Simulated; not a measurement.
# Pb4F4Cl4, r2SCAN: a self-consistent calculation at fixed positions

Program: an electronic-structure code (development build), plane waves with its own PAW datasets. The cell is a slab in vacuum. It was generated, and needn't be a real material.

## Input

Lengths are in Å, energies in eV and positions fractional. Keys for the starting density, mixing and convergence are left out.

```yaml
crystal:
  lattice:
    - [4.113275, 0.0, 0.0]
    - [0.056557, -7.228852, 0.0]
    - [0.0, 0.0, 23.10549699]
  atoms:
    - { symbol: Pb, position: [0.026478, 0.201588, 0.45282453] }
    - { symbol: Pb, position: [0.994095, 0.203016, 0.62446894] }
    - { symbol: Pb, position: [0.580873, 0.809588, 0.37025579] }
    - { symbol: Pb, position: [0.448338, 0.794115, 0.54570064] }
    - { symbol: F, position: [0.030261, 0.635213, 0.4531172] }
    - { symbol: F, position: [0.993265, 0.656106, 0.63212217] }
    - { symbol: F, position: [0.460829, 0.347872, 0.36787783] }
    - { symbol: F, position: [0.451953, 0.340973, 0.54058604] }
    - { symbol: Cl, position: [0.003935, 0.991297, 0.37486968] }
    - { symbol: Cl, position: [0.012327, 0.038043, 0.54773356] }
    - { symbol: Cl, position: [0.486611, 0.991824, 0.46758081] }
    - { symbol: Cl, position: [0.501203, 0.975948, 0.63155692] }
kpoints:
  mp_grid: { grid: [5, 3, 1], shift: [0.5, 0.5, 0.0] }
magnetization:
  spin_polarized: false
scf:
  occupations: { method: fermi_dirac }
  lower_state_search: "off"
hamiltonian:
  pseudopotentials: { kind: paw }
  xc: r2scan
efield:
  axis: 3
  dipole_correction: true
  amplitude: 0.052
basis:
  ecutwfc: 500
```

## Result

- Free energy: -55252.9420 eV per cell, -4604.4118 eV per atom (its zero depends on the PAW datasets)
- Energy extrapolated to zero smearing: -55252.9419 eV per cell
- Valence electrons: 112
- k-points at the start of the run: 8
- Spin: not polarised

Electrons near each atom are the smooth valence density's integral over a sphere (radii in Å: Pb 1.40, F 0.96, Cl 1.28). The spheres may overlap, only waves up to 11 Å⁻¹ are summed, and the values aren't ionic charges.

| Atom | Electrons |
|---|---|
| Pb 1 | 12.06 |
| Pb 2 | 12.12 |
| Pb 3 | 12.05 |
| Pb 4 | 12.09 |
| F 5 | 6.62 |
| F 6 | 6.62 |
| F 7 | 6.62 |
| F 8 | 6.64 |
| Cl 9 | 6.61 |
| Cl 10 | 6.75 |
| Cl 11 | 6.61 |
| Cl 12 | 6.41 |

Long-wave Fourier components of the smooth valence density, as its integral over the cell times exp(-iG·r), in electrons:

| h k l | d, Å | Re | Im |
|---|---|---|---|
| 0 0 1 | 23.105 | -91.5 | 0.16 |
| 0 0 2 | 11.553 | 43.0 | -0.45 |
| 0 0 3 | 7.702 | 4.41 | 0.83 |
| 0 1 0 | 7.229 | 22.9 | -0.64 |
| 0 1 1 | 6.899 | -14.8 | 1.50 |
| 0 1 -1 | 6.899 | -22.5 | 0.83 |
| 0 1 2 | 6.128 | 4.62 | -2.85 |
| 0 1 -2 | 6.128 | 12.9 | -1.53 |
| 0 0 4 | 5.776 | -26.4 | -1.06 |
| 0 1 3 | 5.271 | 0.88 | 3.55 |
| 0 1 -3 | 5.271 | 0.91 | 1.61 |
| 0 0 5 | 4.621 | 19.0 | 0.89 |
| 0 1 4 | 4.513 | 0.76 | -2.94 |
| 0 1 -4 | 4.513 | -11.5 | -0.45 |

This state isn't known to be the ground state.
